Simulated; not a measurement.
# Cr3Se8K, PBEsol with spin-orbit coupling: a self-consistent calculation at fixed positions

Program: an electronic-structure code (development build), plane waves with its own PAW datasets. The cell is a known structure type with other elements put in, at an estimated volume. It was generated, and needn't be a real material.

## Input

Lengths are in Å, energies in eV and positions fractional. Keys for the starting density, mixing and convergence are left out.

```yaml
crystal:
  lattice:
    - [5.382377, 3.435426, 0.0]
    - [5.382377, -3.435426, 0.0]
    - [0.83749, 0.0, -9.572579]
  atoms:
    - { symbol: Cr, position: [0.62, 0.62, 0.71] }
    - { symbol: Cr, position: [0.38, 0.38, 0.29] }
    - { symbol: Se, position: [0.22, 0.22, 0.46] }
    - { symbol: Se, position: [0.78, 0.78, 0.54] }
    - { symbol: Cr, position: [0.0, 0.0, 0.5] }
    - { symbol: K, position: [0.0, 0.0, 0.0] }
    - { symbol: Se, position: [0.27, 0.77, 0.68] }
    - { symbol: Se, position: [0.23, 0.73, 0.32] }
    - { symbol: Se, position: [0.73, 0.23, 0.32] }
    - { symbol: Se, position: [0.77, 0.27, 0.68] }
    - { symbol: Se, position: [0.69, 0.69, 0.9] }
    - { symbol: Se, position: [0.31, 0.31, 0.1] }
kpoints:
  mp_grid: { grid: [3, 3, 2], shift: [0.0, 0.0, 0.0] }
magnetization:
  noncollinear: true
  spin_orbit: true
scf:
  occupations: { method: cold, width: 0.0115 }
hamiltonian:
  pseudopotentials: { kind: paw_fr }
  xc: pbesol
basis:
  ecutwfc: 420
```

## Result

- Free energy: -54959.2523 eV per cell, -4579.9377 eV per atom (its zero depends on the PAW datasets)
- Energy extrapolated to zero smearing: -54959.2521 eV per cell
- Valence electrons: 179
- k-points at the start of the run: 8
- Spin: spinor wavefunctions, with every site's spin moment under 0.01 μB

Electrons near each atom are the smooth valence density's integral over a sphere (radii in Å: Cr 1.40, Se 1.40, K 1.40). The spheres may overlap, only waves up to 11 Å⁻¹ are summed, and the values aren't ionic charges.

| Atom | Electrons |
|---|---|
| Cr 1 | 14.74 |
| Cr 2 | 14.74 |
| Se 3 | 15.01 |
| Se 4 | 15.01 |
| Cr 5 | 13.61 |
| K 6 | 7.77 |
| Se 7 | 15.24 |
| Se 8 | 15.24 |
| Se 9 | 15.24 |
| Se 10 | 15.24 |
| Se 11 | 15.18 |
| Se 12 | 15.18 |

Long-wave Fourier components of the smooth valence density, as its integral over the cell times exp(-iG·r), in electrons:

| h k l | d, Å | Re | Im |
|---|---|---|---|
| 0 0 1 | 9.573 | -42.7 | 0.00 |
| 0 1 0 | 5.785 | -3.61 | 0.00 |
| 1 0 0 | 5.785 | -3.61 | 0.00 |
| 1 1 0 | 5.362 | 28.3 | 0.00 |
| 0 1 1 | 5.058 | -51.3 | 0.00 |
| 1 0 1 | 5.058 | -51.3 | 0.00 |
| 1 1 1 | 4.862 | 24.1 | 0.00 |
| 0 1 -1 | 4.851 | 23.4 | 0.00 |
| 1 0 -1 | 4.851 | 23.4 | 0.00 |
| 0 0 2 | 4.786 | -4.69 | 0.00 |
| 1 1 -1 | 4.513 | -61.2 | 0.00 |
| 0 1 2 | 3.776 | 28.2 | 0.00 |
| 1 0 2 | 3.776 | 28.2 | 0.00 |
| 1 1 2 | 3.736 | -39.6 | 0.00 |

A later search on this cell and these settings reached a lower state, so the state above isn't the ground state.
